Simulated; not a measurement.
# Zr4Rh4, r2SCAN with spin-orbit coupling: a self-consistent calculation at fixed positions

Program: an electronic-structure code (development build), plane waves with its own PAW datasets. The cell is strained, with displaced atoms. It was generated, and needn't be a real material.

## Input

Lengths are in Å, energies in eV and positions fractional. Keys for the starting density, mixing and convergence are left out.

```yaml
crystal:
  lattice:
    - [6.593229, -0.048267, 0.153232]
    - [-0.032105, 4.444991, 0.091431]
    - [0.124342, 0.111542, 5.474266]
  atoms:
    - { symbol: Zr, position: [0.176522, 0.24988, 0.111513] }
    - { symbol: Zr, position: [0.31712, 0.733392, 0.623261] }
    - { symbol: Zr, position: [0.685597, 0.240916, 0.375325] }
    - { symbol: Zr, position: [0.8367, 0.754315, 0.874628] }
    - { symbol: Rh, position: [0.031333, 0.256607, 0.612298] }
    - { symbol: Rh, position: [0.469578, 0.734726, 0.114752] }
    - { symbol: Rh, position: [0.541591, 0.223833, 0.881134] }
    - { symbol: Rh, position: [0.967688, 0.761585, 0.38988] }
kpoints:
  mp_grid: { grid: [3, 4, 4], shift: [0.0, 0.0, 0.0] }
magnetization:
  noncollinear: true
  spin_orbit: true
scf:
  occupations: { method: fermi_dirac }
hamiltonian:
  pseudopotentials: { kind: paw_fr }
  xc: r2scan
basis:
  ecutwfc: 500
```

## Result

- Free energy: -42398.6952 eV per cell, -5299.8369 eV per atom (its zero depends on the PAW datasets)
- Energy extrapolated to zero smearing: -42398.5935 eV per cell
- Valence electrons: 116
- k-points at the start of the run: 26
- Spin: spinor wavefunctions, with every site's spin moment under 0.01 μB

Electrons near each atom are the smooth valence density's integral over a sphere (radii in Å: Zr 1.40, Rh 1.40). The spheres may overlap, only waves up to 11 Å⁻¹ are summed, and the values aren't ionic charges.

| Atom | Electrons |
|---|---|
| Zr 1 | 9.89 |
| Zr 2 | 9.87 |
| Zr 3 | 9.88 |
| Zr 4 | 9.91 |
| Rh 5 | 16.48 |
| Rh 6 | 16.41 |
| Rh 7 | 16.42 |
| Rh 8 | 16.47 |

Long-wave Fourier components of the smooth valence density, as the integral over the cell of the density times exp(-iG·r), in electrons:

| h k l | d, Å | Re | Im |
|---|---|---|---|
| 1 0 0 | 6.587 | 1.82 | 0.81 |
| 0 0 1 | 5.466 | -0.24 | 0.98 |
| 0 1 0 | 4.442 | 1.19 | 0.06 |
| 1 0 1 | 4.306 | -29.1 | 0.52 |
| 1 0 -1 | 4.114 | -29.0 | -0.72 |
| 1 -1 0 | 3.710 | -1.27 | 2.19 |
| 1 1 0 | 3.656 | 0.97 | 2.35 |
| 0 1 1 | 3.519 | 13.2 | 0.33 |
| 0 1 -1 | 3.379 | -11.9 | -0.80 |
| 2 0 0 | 3.294 | 26.3 | -0.59 |
| 1 1 1 | 3.127 | -11.1 | -2.57 |
| 1 -1 -1 | 3.082 | 7.37 | 2.63 |
| 1 -1 1 | 3.058 | 8.35 | -2.64 |
| 1 1 -1 | 2.958 | -7.63 | 1.55 |

This state isn't known to be the ground state.
